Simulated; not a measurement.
# Zn8Cl4N4, BLYP: a self-consistent calculation at fixed positions

Program: an electronic-structure code (development build), plane waves with its own PAW datasets. The cell is strained, with displaced atoms. It was generated, and needn't be a real material.

## Input

Lengths are in Å, energies in eV and positions fractional. Keys for the starting density, mixing and convergence are left out.

```yaml
crystal:
  lattice:
    - [6.219149, -0.051386, 0.044574]
    - [-0.061911, 7.317206, -0.007131]
    - [0.043143, -0.005728, 6.034094]
  atoms:
    - { symbol: Zn, position: [0.383579, 0.327704, 0.674383] }
    - { symbol: Zn, position: [0.642885, 0.684578, 0.175321] }
    - { symbol: Zn, position: [0.124343, 0.820044, 0.190368] }
    - { symbol: Zn, position: [0.878761, 0.168049, 0.679686] }
    - { symbol: Zn, position: [0.037256, 0.446621, 0.33486] }
    - { symbol: Zn, position: [0.977582, 0.552673, 0.820542] }
    - { symbol: Zn, position: [0.480144, 0.938003, 0.832628] }
    - { symbol: Zn, position: [0.52519, 0.047062, 0.331036] }
    - { symbol: Cl, position: [0.583653, 0.619657, 0.635262] }
    - { symbol: Cl, position: [0.418777, 0.368477, 0.126305] }
    - { symbol: Cl, position: [0.917069, 0.129265, 0.127661] }
    - { symbol: Cl, position: [0.076618, 0.877377, 0.636407] }
    - { symbol: "N", position: [0.09283, 0.377517, 0.625866] }
    - { symbol: "N", position: [0.918643, 0.635461, 0.12774] }
    - { symbol: "N", position: [0.426982, 0.884993, 0.10885] }
    - { symbol: "N", position: [0.565118, 0.125566, 0.628306] }
kpoints:
  mp_grid: { grid: [3, 3, 3], shift: [0.0, 0.5, 0.5] }
magnetization:
  spin_polarized: false
scf:
  occupations: { method: fermi_dirac }
  lower_state_search: "off"
hamiltonian:
  pseudopotentials: { kind: paw }
  xc: blyp
basis:
  ecutwfc: 420
```

## Result

- Free energy: -32515.4423 eV per cell, -2032.2151 eV per atom (its zero depends on the PAW datasets)
- Energy extrapolated to zero smearing: -32515.4423 eV per cell
- Valence electrons: 144
- k-points at the start of the run: 14
- Spin: not polarised

Electrons near each atom are the smooth valence density's integral over a sphere (radii in Å: Zn 1.40, Cl 1.28, N 1.02). The spheres may overlap, only waves up to 11 Å⁻¹ are summed, and the values aren't ionic charges.

| Atom | Electrons |
|---|---|
| Zn 1 | 11.72 |
| Zn 2 | 11.68 |
| Zn 3 | 11.54 |
| Zn 4 | 11.35 |
| Zn 5 | 11.53 |
| Zn 6 | 11.57 |
| Zn 7 | 11.98 |
| Zn 8 | 11.66 |
| Cl 9 | 6.23 |
| Cl 10 | 6.20 |
| Cl 11 | 6.21 |
| Cl 12 | 6.22 |
| N 13 | 4.98 |
| N 14 | 5.00 |
| N 15 | 5.02 |
| N 16 | 4.95 |

Long-wave Fourier components of the smooth valence density, as its integral over the cell times exp(-iG·r), in electrons:

| h k l | d, Å | Re | Im |
|---|---|---|---|
| 0 1 0 | 7.316 | 0.81 | 1.15 |
| 1 0 0 | 6.218 | 0.09 | 0.22 |
| 0 0 1 | 6.034 | -0.60 | 0.89 |
| 1 -1 0 | 4.778 | -20.9 | 0.69 |
| 1 1 0 | 4.699 | -24.6 | 2.53 |
| 0 1 -1 | 4.659 | -17.2 | 21.3 |
| 0 1 1 | 4.651 | 19.6 | 19.4 |
| 1 0 1 | 4.361 | -0.97 | 0.75 |
| 1 0 -1 | 4.300 | -0.99 | 2.74 |
| 1 -1 1 | 3.768 | -5.77 | -6.11 |
| 1 1 1 | 3.725 | -4.58 | -6.40 |
| 1 -1 -1 | 3.724 | 5.58 | -6.89 |
| 1 1 -1 | 3.690 | 3.26 | -10.4 |
| 0 2 0 | 3.658 | 6.53 | 1.48 |

This state isn't known to be the ground state.
